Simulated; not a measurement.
# Na11F12, PBE: a self-consistent calculation at fixed positions

Program: an electronic-structure code (development build), plane waves with its own PAW datasets. The cell is a crystal's, with a point defect. It was generated, and needn't be a real material.

## Input

Lengths are in Å, energies in eV and positions fractional. Keys for the starting density, mixing and convergence are left out.

```yaml
crystal:
  lattice:
    - [0.0, 4.6189611, 4.6189611]
    - [4.6189611, 0.0, 4.6189611]
    - [6.92844165, 6.92844165, 0.0]
  atoms:
    - { symbol: Na, position: [0.0, 0.0, 0.333333333] }
    - { symbol: Na, position: [0.0, 0.0, 0.666666667] }
    - { symbol: Na, position: [0.0, 0.5, 0.0] }
    - { symbol: Na, position: [0.0, 0.5, 0.333333333] }
    - { symbol: Na, position: [0.0, 0.5, 0.666666667] }
    - { symbol: Na, position: [0.5, 0.0, 0.0] }
    - { symbol: Na, position: [0.5, 0.0, 0.333333333] }
    - { symbol: Na, position: [0.5, 0.0, 0.666666667] }
    - { symbol: Na, position: [0.5, 0.5, 0.0] }
    - { symbol: Na, position: [0.5, 0.5, 0.333333333] }
    - { symbol: Na, position: [0.5, 0.5, 0.666666667] }
    - { symbol: F, position: [0.25, 0.25, 0.166666667] }
    - { symbol: F, position: [0.25, 0.25, 0.5] }
    - { symbol: F, position: [0.252945957, 0.252945957, 0.831369362], spin: 0.1667 }
    - { symbol: F, position: [0.252945957, 0.747054043, 0.168630638], spin: 0.1667 }
    - { symbol: F, position: [0.25, 0.75, 0.5] }
    - { symbol: F, position: [0.252945957, 0.747054043, 0.831369362], spin: 0.1667 }
    - { symbol: F, position: [0.747054043, 0.252945957, 0.168630638], spin: 0.1667 }
    - { symbol: F, position: [0.75, 0.25, 0.5] }
    - { symbol: F, position: [0.747054043, 0.252945957, 0.831369362], spin: 0.1667 }
    - { symbol: F, position: [0.747054043, 0.747054043, 0.168630638], spin: 0.1667 }
    - { symbol: F, position: [0.75, 0.75, 0.5] }
    - { symbol: F, position: [0.75, 0.75, 0.833333333] }
kpoints:
  mp_grid: { grid: [4, 4, 3], shift: [0.0, 0.0, 0.5] }
magnetization:
  spin_polarized: true
scf:
  occupations: { method: fermi_dirac }
hamiltonian:
  pseudopotentials: { kind: paw }
  xc: pbe
basis:
  ecutwfc: 420
```

## Result

- Free energy: -26076.6632 eV per cell, -1133.7680 eV per atom (its zero depends on the PAW datasets)
- Energy extrapolated to zero smearing: -26076.4899 eV per cell
- Valence electrons: 183
- k-points at the start of the run: 17
- Spin: collinear
- Total spin moment of the cell: about 0.6 μB

Electrons near each atom are the smooth valence density's integral over a sphere (radii in Å: Na 1.40, F 0.96). The spheres may overlap, only waves up to 11 Å⁻¹ are summed, and the values aren't ionic charges. The spin moments are the program's own, from other spheres that don't overlap.

| Atom | Electrons | Spin moment, μB |
|---|---|---|
| Na 1 | 8.45 | 0.00 |
| Na 2 | 8.45 | 0.00 |
| Na 3 | 8.44 | 0.00 |
| Na 4 | 8.45 | 0.00 |
| Na 5 | 8.45 | 0.00 |
| Na 6 | 8.44 | 0.00 |
| Na 7 | 8.45 | 0.00 |
| Na 8 | 8.45 | 0.00 |
| Na 9 | 8.45 | 0.00 |
| Na 10 | 8.49 | 0.00 |
| Na 11 | 8.49 | 0.00 |
| F 12 | 6.71 | 0.01 |
| F 13 | 6.72 | 0.01 |
| F 14 | 6.66 | 0.09 |
| F 15 | 6.66 | 0.09 |
| F 16 | 6.72 | 0.01 |
| F 17 | 6.66 | 0.09 |
| F 18 | 6.66 | 0.09 |
| F 19 | 6.72 | 0.01 |
| F 20 | 6.66 | 0.09 |
| F 21 | 6.66 | 0.09 |
| F 22 | 6.72 | 0.01 |
| F 23 | 6.71 | 0.01 |

Long-wave Fourier components of the smooth valence density, as its integral over the cell times exp(-iG·r), in electrons:

| h k l | d, Å | Re | Im |
|---|---|---|---|
| 0 0 1 | 8.000 | -8.80 | 0.00 |
| 1 1 1 | 5.657 | -8.50 | 0.00 |
| 1 0 0 | 5.333 | -8.57 | 0.00 |
| 1 0 1 | 5.333 | -8.14 | 0.00 |
| 0 1 0 | 5.333 | -8.57 | 0.00 |
| 0 1 1 | 5.333 | -8.14 | 0.00 |
| 1 1 0 | 4.619 | -7.62 | 0.00 |
| 1 1 2 | 4.619 | -8.26 | 0.00 |
| 0 0 2 | 4.000 | -8.04 | 0.00 |
| 1 0 -1 | 3.881 | -7.62 | 0.00 |
| 0 1 2 | 3.881 | -7.08 | 0.00 |
| 0 1 -1 | 3.881 | -7.62 | 0.00 |
| 1 0 2 | 3.881 | -7.08 | 0.00 |
| 1 1 -1 | 3.266 | -6.63 | 0.00 |

This state isn't known to be the ground state.
